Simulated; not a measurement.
# O8B4Li4, r2SCAN: a self-consistent calculation at fixed positions

Program: an electronic-structure code (development build), plane waves with its own PAW datasets. The cell is a crystal's, with a point defect. It was generated, and needn't be a real material. It carries a charge of +1 e.

## Input

Lengths are in Å, energies in eV and positions fractional. Keys for the starting density, mixing and convergence are left out.

```yaml
crystal:
  lattice:
    - [5.937049, -0.101432, -0.207605]
    - [-0.075544, 4.365371, -0.062162]
    - [-2.991792, -0.035914, 6.106293]
  atoms:
    - { symbol: O, position: [0.091033, 0.334125, 0.255062] }
    - { symbol: O, position: [0.891379, 0.868531, 0.24873] }
    - { symbol: O, position: [0.950569, 0.659999, 0.741609] }
    - { symbol: O, position: [0.080683, 0.163585, 0.765346] }
    - { symbol: O, position: [0.161434, 0.696403, 0.290381] }
    - { symbol: B, position: [0.894378, 0.175459, 0.24536] }
    - { symbol: B, position: [0.853751, 0.309466, 0.712044] }
    - { symbol: B, position: [0.136569, 0.839733, 0.804702] }
    - { symbol: O, position: [0.369901, 0.762671, 0.309713] }
    - { symbol: O, position: [0.628425, 0.266071, 0.151598] }
    - { symbol: O, position: [0.651336, 0.228271, 0.665444] }
    - { symbol: B, position: [0.356351, 0.707904, 0.826209] }
    - { symbol: Li, position: [0.417955, 0.235527, 0.325163] }
    - { symbol: Li, position: [0.559906, 0.70441, 0.128244] }
    - { symbol: Li, position: [0.545092, 0.761084, 0.646606] }
    - { symbol: Li, position: [0.426921, 0.274357, 0.847817] }
kpoints:
  mp_grid: { grid: [4, 4, 3], shift: [0.0, 0.5, 0.0] }
magnetization:
  spin_polarized: false
scf:
  occupations: { method: fermi_dirac }
  lower_state_search: "off"
hamiltonian:
  pseudopotentials: { kind: paw }
  xc: r2scan
total_charge: 1
basis:
  ecutwfc: 500
```

## Result

- Free energy: -5993.1086 eV per cell, -374.5693 eV per atom (its zero depends on the PAW datasets)
- Energy extrapolated to zero smearing: -5993.0481 eV per cell
- Valence electrons: 71
- k-points at the start of the run: 24
- Spin: not polarised

Electrons near each atom are the smooth valence density's integral over a sphere (radii in Å: O 0.95, B 1.15, Li 1.40). The spheres may overlap, only waves up to 11 Å⁻¹ are summed, and the values aren't ionic charges.

| Atom | Electrons |
|---|---|
| O 1 | 5.89 |
| O 2 | 5.80 |
| O 3 | 6.03 |
| O 4 | 5.99 |
| O 5 | 6.06 |
| B 6 | 5.36 |
| B 7 | 5.79 |
| B 8 | 5.39 |
| O 9 | 6.14 |
| O 10 | 5.76 |
| O 11 | 6.11 |
| B 12 | 2.98 |
| Li 13 | 3.45 |
| Li 14 | 3.76 |
| Li 15 | 3.13 |
| Li 16 | 3.81 |

Long-wave Fourier components of the smooth valence density, as the integral over the cell of the density times exp(-iG·r), in electrons:

| h k l | d, Å | Re | Im |
|---|---|---|---|
| 0 0 1 | 5.996 | -0.80 | -5.81 |
| 1 0 -1 | 5.404 | 3.54 | -0.96 |
| 1 0 0 | 5.236 | 4.97 | -1.42 |
| 0 1 0 | 4.362 | -0.23 | -1.29 |
| 0 1 -1 | 3.579 | -5.64 | -2.66 |
| 0 1 1 | 3.478 | 4.62 | -1.91 |
| 1 -1 0 | 3.426 | -6.73 | -0.52 |
| 1 -1 -1 | 3.425 | -3.56 | -3.57 |
| 1 0 -2 | 3.378 | -30.3 | -1.52 |
| 1 1 -1 | 3.364 | -4.39 | 2.69 |
| 1 1 0 | 3.281 | 7.95 | 4.69 |
| 1 0 1 | 3.256 | -4.65 | 2.52 |
| 0 0 2 | 2.998 | -34.4 | -1.70 |
| 2 0 -1 | 2.967 | -0.97 | -4.97 |

This state isn't known to be the ground state.
